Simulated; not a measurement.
# Au2Sm2, r2SCAN: a self-consistent calculation at fixed positions

Program: an electronic-structure code (development build), plane waves with its own PAW datasets. The cell is a crystal's, with a point defect. It was generated, and needn't be a real material.

## Input

Lengths are in Å, energies in eV and positions fractional. Keys for the starting density, mixing and convergence are left out.

```yaml
crystal:
  lattice:
    - [7.13278, 0.018317, 0.038249]
    - [0.009159, 3.601078, 0.002058]
    - [0.019125, 0.002058, 3.565135]
  atoms:
    - { symbol: Au, position: [0.967505, 0.060374, 0.965037] }
    - { symbol: Sm, position: [0.491552, 0.977398, 0.029684] }
    - { symbol: Au, position: [0.273453, 0.554205, 0.451866] }
    - { symbol: Sm, position: [0.742267, 0.45287, 0.499288] }
kpoints:
  mp_grid: { grid: [3, 5, 5], shift: [0.0, 0.0, 0.0] }
magnetization:
  spin_polarized: false
scf:
  occupations: { method: fermi_dirac }
  lower_state_search: standard
hamiltonian:
  pseudopotentials: { kind: paw }
  xc: r2scan
basis:
  ecutwfc: 500
```

## Result

- Free energy: -42834.0694 eV per cell, -10708.5174 eV per atom (its zero depends on the PAW datasets)
- Energy extrapolated to zero smearing: -42833.9009 eV per cell
- Valence electrons: 70
- k-points at the start of the run: 38
- Spin: not polarised

Electrons near each atom are the smooth valence density's integral over a sphere (radii in Å: Au 1.40, Sm 1.40). The spheres may overlap, only waves up to 11 Å⁻¹ are summed, and the values aren't ionic charges.

| Atom | Electrons |
|---|---|
| Au 1 | 17.87 |
| Sm 2 | 13.99 |
| Au 3 | 17.89 |
| Sm 4 | 13.97 |

Long-wave Fourier components of the smooth valence density, as its integral over the cell times exp(-iG·r), in electrons:

| h k l | d, Å | Re | Im |
|---|---|---|---|
| 1 0 0 | 7.132 | -0.27 | -0.36 |
| 0 1 0 | 3.601 | 0.16 | -2.03 |
| 2 0 0 | 3.566 | -0.53 | 9.41 |
| 0 0 1 | 3.565 | 0.12 | -3.00 |
| 1 1 0 | 3.221 | 12.3 | -1.63 |
| 1 -1 0 | 3.208 | -3.45 | 11.0 |
| 1 0 1 | 3.203 | 0.80 | 9.48 |
| 1 0 -1 | 3.175 | 9.30 | -0.36 |
| 2 1 0 | 2.540 | 31.4 | -1.04 |
| 2 0 1 | 2.535 | 32.2 | 6.02 |
| 0 1 1 | 2.535 | 33.6 | -0.14 |
| 0 1 -1 | 2.532 | 29.6 | -7.11 |
| 2 -1 0 | 2.527 | 30.9 | 5.73 |
| 2 0 -1 | 2.508 | 31.4 | -0.94 |

This state isn't known to be the ground state.
